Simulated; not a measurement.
# Mn2N2, r2SCAN: a self-consistent calculation at fixed positions

Program: an electronic-structure code (development build), plane waves with its own PAW datasets. The cell is a known structure type with other elements put in, at an estimated volume. It was generated, and needn't be a real material.

## Input

Lengths are in Å, energies in eV and positions fractional. Keys for the starting density, mixing and convergence are left out.

```yaml
crystal:
  lattice:
    - [4.17459978, 2.08729989, 2.08729989]
    - [2.08729989, 4.17459978, 2.08729989]
    - [2.08729989, 2.08729989, 4.17459978]
  atoms:
    - { symbol: Mn, position: [0.0, 0.0, 0.0], spin: 4.0 }
    - { symbol: Mn, position: [0.5, 0.5, 0.5], spin: 4.0 }
    - { symbol: "N", position: [0.25, 0.25, 0.25] }
    - { symbol: "N", position: [0.75, 0.75, 0.75] }
kpoints:
  mp_grid: { grid: [7, 7, 7], shift: [0.0, 0.0, 0.0] }
magnetization:
  spin_polarized: true
scf:
  occupations: { method: gaussian, width: 0.039 }
hamiltonian:
  pseudopotentials: { kind: paw }
  xc: r2scan
basis:
  ecutwfc: 500
```

## Result

- Free energy: -8579.7287 eV per cell, -2144.9322 eV per atom (its zero depends on the PAW datasets)
- Energy extrapolated to zero smearing: -8579.7280 eV per cell
- Valence electrons: 40
- k-points at the start of the run: 44
- Spin: collinear
- Total spin moment of the cell: about 7.3 μB

Electrons near each atom are the smooth valence density's integral over a sphere (radii in Å: Mn 1.40, N 1.02). The spheres may overlap, only waves up to 11 Å⁻¹ are summed, and the values aren't ionic charges. The spin moments are the program's own, from other spheres that don't overlap.

| Atom | Electrons | Spin moment, μB |
|---|---|---|
| Mn 1 | 14.95 | 3.29 |
| Mn 2 | 14.95 | 3.29 |
| N 3 | 5.01 | 0.03 |
| N 4 | 5.01 | 0.03 |

Long-wave Fourier components of the smooth valence density, as its integral over the cell times exp(-iG·r), in electrons:

| h k l | d, Å | Re | Im |
|---|---|---|---|
| 2 2 2 | 2.410 | 12.2 | 0.00 |
| 1 1 0 | 2.410 | 12.2 | 0.00 |
| 0 1 1 | 2.410 | 12.2 | 0.00 |
| 1 0 1 | 2.410 | 12.2 | 0.00 |
| 2 1 1 | 2.087 | 20.2 | 0.00 |
| 1 2 1 | 2.087 | 20.2 | 0.00 |
| 1 1 2 | 2.087 | 20.2 | 0.00 |
| 3 2 3 | 1.476 | 12.1 | 0.00 |
| 2 3 3 | 1.476 | 12.1 | 0.00 |
| 3 3 2 | 1.476 | 12.1 | 0.00 |
| 0 1 -1 | 1.476 | 12.1 | 0.00 |
| 1 0 -1 | 1.476 | 12.1 | 0.00 |
| 1 -1 0 | 1.476 | 12.1 | 0.00 |
| 3 2 1 | 1.259 | 6.56 | 0.00 |

This state isn't known to be the ground state.
